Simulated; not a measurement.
# Au3Ga3Mg3, PBE: a self-consistent calculation at fixed positions

Program: an electronic-structure code (development build), plane waves with its own PAW datasets. The cell matches entry 2019455 of the Crystallography Open Database, at 1.026 times its volume per atom.

## Input

Lengths are in Å, energies in eV and positions fractional. Keys for the starting density, mixing and convergence are left out.

```yaml
crystal:
  lattice:
    - [7.431749, 0.0, 0.0]
    - [-3.715875, 6.436085, 0.0]
    - [0.0, 0.0, 3.402898]
  atoms:
    - { symbol: Au, position: [0.0, 0.0, 0.0] }
    - { symbol: Au, position: [0.3333, 0.6667, 0.5] }
    - { symbol: Au, position: [0.6667, 0.3333, 0.5] }
    - { symbol: Ga, position: [0.2816, 0.0, 0.5] }
    - { symbol: Ga, position: [0.7184, 0.7184, 0.5] }
    - { symbol: Ga, position: [0.0, 0.2816, 0.5] }
    - { symbol: Mg, position: [0.6152, 0.0, 0.0] }
    - { symbol: Mg, position: [0.3848, 0.3848, 0.0] }
    - { symbol: Mg, position: [0.0, 0.6152, 0.0] }
kpoints:
  mp_grid: { grid: [3, 3, 5], shift: [0.0, 0.0, 0.5] }
magnetization:
  spin_polarized: false
scf:
  occupations: { method: gaussian, width: 0.0629 }
  lower_state_search: "off"
hamiltonian:
  pseudopotentials: { kind: paw }
  xc: pbe
basis:
  ecutwfc: 420
```

## Result

- Free energy: -56572.4638 eV per cell, -6285.8293 eV per atom (its zero depends on the PAW datasets)
- Energy extrapolated to zero smearing: -56572.4594 eV per cell
- Valence electrons: 126
- k-points at the start of the run: 12
- Spin: not polarised

Electrons near each atom are the smooth valence density's integral over a sphere (radii in Å: Au 1.40, Ga 1.40, Mg 1.40). The spheres may overlap, only waves up to 11 Å⁻¹ are summed, and the values aren't ionic charges.

| Atom | Electrons |
|---|---|
| Au 1 | 17.97 |
| Au 2 | 17.98 |
| Au 3 | 17.98 |
| Ga 4 | 12.03 |
| Ga 5 | 12.03 |
| Ga 6 | 12.03 |
| Mg 7 | 8.97 |
| Mg 8 | 8.97 |
| Mg 9 | 8.97 |

Long-wave Fourier components of the smooth valence density, as its integral over the cell times exp(-iG·r), in electrons:

| h k l | d, Å | Re | Im |
|---|---|---|---|
| 1 0 0 | 6.436 | 2.64 | 0.00 |
| 0 1 0 | 6.436 | 2.64 | 0.00 |
| 1 -1 0 | 6.436 | 2.62 | 0.00 |
| 1 1 0 | 3.716 | 17.3 | -5.69 |
| 2 -1 0 | 3.716 | 17.3 | 5.69 |
| 1 -2 0 | 3.716 | 17.3 | -5.69 |
| 0 0 1 | 3.403 | -19.6 | 0.00 |
| 2 0 0 | 3.218 | 1.09 | 0.00 |
| 0 2 0 | 3.218 | 1.09 | 0.00 |
| 2 -2 0 | 3.218 | 1.11 | 0.00 |
| 1 0 1 | 3.008 | 14.4 | 0.00 |
| 1 0 -1 | 3.008 | 14.4 | 0.00 |
| 0 1 1 | 3.008 | 14.4 | 0.00 |
| 0 1 -1 | 3.008 | 14.4 | 0.00 |

This state isn't known to be the ground state.
